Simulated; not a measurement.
# S4Ta2, revPBE0: a self-consistent calculation at fixed positions

Program: an electronic-structure code (development build), plane waves with its own PAW datasets. The cell is a known structure type with other elements put in, at an estimated volume. It was generated, and needn't be a real material.

## Input

Lengths are in Å, energies in eV and positions fractional. Keys for the starting density, mixing and convergence are left out.

```yaml
crystal:
  lattice:
    - [3.667664, 0.0, 0.0]
    - [0.0, 3.667664, 0.0]
    - [0.0, 0.0, 7.482931]
  atoms:
    - { symbol: S, position: [0.0, 0.0, 0.0] }
    - { symbol: S, position: [0.5, 0.5, 0.0] }
    - { symbol: S, position: [0.5, 0.0, 0.63] }
    - { symbol: S, position: [0.0, 0.5, 0.37] }
    - { symbol: Ta, position: [0.5, 0.0, 0.27] }
    - { symbol: Ta, position: [0.0, 0.5, 0.73] }
kpoints:
  mp_grid: { grid: [3, 3, 2], shift: [0, 0, 0] }
magnetization:
  spin_polarized: false
scf:
  occupations: { method: fermi_dirac }
hamiltonian:
  pseudopotentials: { kind: paw }
  xc: revpbe0
basis:
  ecutwfc: 420
```

## Result

The hybrid ran on the mesh above. Its free energy and density were then corrected to a 5×5×3 mesh, by adding the change that a revPBE run showed between the two meshes.

- Free energy: -23492.6393 eV per cell, -3915.4399 eV per atom (its zero depends on the PAW datasets)
- Valence electrons: 50
- k-points at the start of the run: 6
- Spin: not polarised

Electrons near each atom are the smooth valence density's integral over a sphere (radii in Å: S 1.32, Ta 1.40). The spheres may overlap, only waves up to 11 Å⁻¹ are summed, and the values aren't ionic charges.

| Atom | Electrons |
|---|---|
| S 1 | 5.44 |
| S 2 | 5.44 |
| S 3 | 5.46 |
| S 4 | 5.46 |
| Ta 5 | 10.91 |
| Ta 6 | 10.91 |

Long-wave Fourier components of the smooth valence density, as its integral over the cell times exp(-iG·r), in electrons:

| h k l | d, Å | Re | Im |
|---|---|---|---|
| 0 0 1 | 7.483 | 0.44 | 0.00 |
| 0 0 2 | 3.741 | -9.02 | 0.00 |
| 0 1 1 | 3.293 | 0.00 | -9.79 |
| 0 1 -1 | 3.293 | 0.00 | 9.79 |
| 1 0 1 | 3.293 | 0.00 | 9.79 |
| 1 0 -1 | 3.293 | 0.00 | -9.79 |
| 0 1 2 | 2.619 | 0.00 | -1.36 |
| 0 1 -2 | 2.619 | 0.00 | 1.36 |
| 1 0 2 | 2.619 | 0.00 | 1.36 |
| 1 0 -2 | 2.619 | 0.00 | -1.36 |
| 1 1 0 | 2.593 | -10.6 | 0.00 |
| 1 -1 0 | 2.593 | -10.6 | 0.00 |
| 0 0 3 | 2.494 | 9.83 | 0.00 |
| 1 1 1 | 2.450 | 6.90 | 0.00 |

This state isn't known to be the ground state.
